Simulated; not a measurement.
# Ga6Ni2, r2SCAN: a self-consistent calculation at fixed positions

Program: an electronic-structure code (development build), plane waves with its own PAW datasets. The cell is a known structure type with other elements put in, then strained and with its atoms displaced. It was generated, and needn't be a real material.

## Input

Lengths are in Å, energies in eV and positions fractional. Keys for the starting density, mixing and convergence are left out.

```yaml
crystal:
  lattice:
    - [2.481069, -1.778644, -4.495996]
    - [0.001516, 3.058746, -4.495879]
    - [3.460956, 1.785003, 4.498315]
  atoms:
    - { symbol: Ga, position: [0.859958, 0.646163, 0.786602] }
    - { symbol: Ga, position: [0.231282, 0.931832, 0.76912] }
    - { symbol: Ga, position: [0.629306, 0.215781, 0.740795] }
    - { symbol: Ga, position: [0.120296, 0.380855, 0.252493] }
    - { symbol: Ga, position: [0.784763, 0.059036, 0.243108] }
    - { symbol: Ga, position: [0.443847, 0.73097, 0.290088] }
    - { symbol: Ni, position: [0.98456, 0.055802, 0.041841] }
    - { symbol: Ni, position: [0.475349, 0.479404, 0.454788] }
kpoints:
  mp_grid: { grid: [4, 4, 4], shift: [0.5, 0.5, 0.0] }
magnetization:
  spin_polarized: false
scf:
  occupations: { method: cold, width: 0.0339 }
  lower_state_search: "off"
hamiltonian:
  pseudopotentials: { kind: paw }
  xc: r2scan
basis:
  ecutwfc: 500
```

## Result

- Free energy: -34427.4993 eV per cell, -4303.4374 eV per atom (its zero depends on the PAW datasets)
- Energy extrapolated to zero smearing: -34427.4990 eV per cell
- Valence electrons: 114
- k-points at the start of the run: 32
- Spin: not polarised

Electrons near each atom are the smooth valence density's integral over a sphere (radii in Å: Ga 1.40, Ni 1.38). The spheres may overlap, only waves up to 11 Å⁻¹ are summed, and the values aren't ionic charges.

| Atom | Electrons |
|---|---|
| Ga 1 | 12.12 |
| Ga 2 | 12.05 |
| Ga 3 | 12.38 |
| Ga 4 | 13.17 |
| Ga 5 | 12.68 |
| Ga 6 | 12.57 |
| Ni 7 | 19.23 |
| Ni 8 | 18.94 |

Long-wave Fourier components of the smooth valence density, as its integral over the cell times exp(-iG·r), in electrons:

| h k l | d, Å | Re | Im |
|---|---|---|---|
| 0 0 1 | 5.053 | 0.86 | -8.86 |
| 0 1 0 | 4.500 | 5.58 | -5.58 |
| 1 1 -1 | 4.497 | -2.50 | 0.26 |
| 1 0 0 | 4.492 | 0.91 | 3.91 |
| 1 0 -1 | 4.002 | 39.7 | 4.88 |
| 1 1 0 | 3.998 | 30.6 | 0.04 |
| 0 1 -1 | 3.997 | 34.0 | -7.94 |
| 0 1 1 | 2.955 | 21.3 | 1.91 |
| 1 1 -2 | 2.953 | 18.0 | 1.28 |
| 1 0 1 | 2.949 | 24.8 | 5.11 |
| 1 2 -1 | 2.719 | -4.99 | -5.37 |
| 1 -1 0 | 2.718 | 12.9 | 10.5 |
| 2 1 -1 | 2.717 | -4.96 | 2.65 |
| 1 0 -2 | 2.551 | -4.38 | 9.32 |

This state isn't known to be the ground state.
